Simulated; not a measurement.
# WLu, r2SCAN: a self-consistent calculation at fixed positions

Program: an electronic-structure code (development build), plane waves with its own PAW datasets. The cell is a known structure type with other elements put in, at an estimated volume. It was generated, and needn't be a real material.

## Input

Lengths are in Å, energies in eV and positions fractional. Keys for the starting density, mixing and convergence are left out.

```yaml
crystal:
  lattice:
    - [3.21250895, 0.0, 0.0]
    - [0.0, 3.21250895, 0.0]
    - [0.0, 0.0, 3.93711843]
  atoms:
    - { symbol: W, position: [0.0, 0.0, 0.0] }
    - { symbol: Lu, position: [0.5, 0.5, 0.5] }
kpoints:
  mp_grid: { grid: [6, 6, 5], shift: [0.0, 0.0, 0.5] }
magnetization:
  spin_polarized: false
scf:
  occupations: { method: fermi_dirac }
  lower_state_search: "off"
hamiltonian:
  pseudopotentials: { kind: paw }
  xc: r2scan
basis:
  ecutwfc: 500
```

## Result

- Free energy: -25139.3954 eV per cell, -12569.6977 eV per atom (its zero depends on the PAW datasets)
- Energy extrapolated to zero smearing: -25139.3501 eV per cell
- Valence electrons: 39
- k-points at the start of the run: 30
- Spin: not polarised

Electrons near each atom are the smooth valence density's integral over a sphere (radii in Å: W 1.40, Lu 1.40). The spheres may overlap, only waves up to 11 Å⁻¹ are summed, and the values aren't ionic charges.

| Atom | Electrons |
|---|---|
| W 1 | 12.33 |
| Lu 2 | 23.15 |

Long-wave Fourier components of the smooth valence density, as its integral over the cell times exp(-iG·r), in electrons:

| h k l | d, Å | Re | Im |
|---|---|---|---|
| 0 0 1 | 3.937 | -10.2 | 0.00 |
| 0 1 0 | 3.212 | -10.0 | 0.00 |
| 1 0 0 | 3.212 | -10.0 | 0.00 |
| 0 1 1 | 2.489 | 20.9 | 0.00 |
| 0 1 -1 | 2.489 | 20.9 | 0.00 |
| 1 0 1 | 2.489 | 20.9 | 0.00 |
| 1 0 -1 | 2.489 | 20.9 | 0.00 |
| 1 1 0 | 2.272 | 19.0 | 0.00 |
| 1 -1 0 | 2.272 | 19.0 | 0.00 |
| 0 0 2 | 1.969 | 16.0 | 0.00 |
| 1 1 1 | 1.968 | -8.62 | 0.00 |
| 1 1 -1 | 1.968 | -8.62 | 0.00 |
| 1 -1 1 | 1.968 | -8.62 | 0.00 |
| 1 -1 -1 | 1.968 | -8.62 | 0.00 |

This state isn't known to be the ground state.
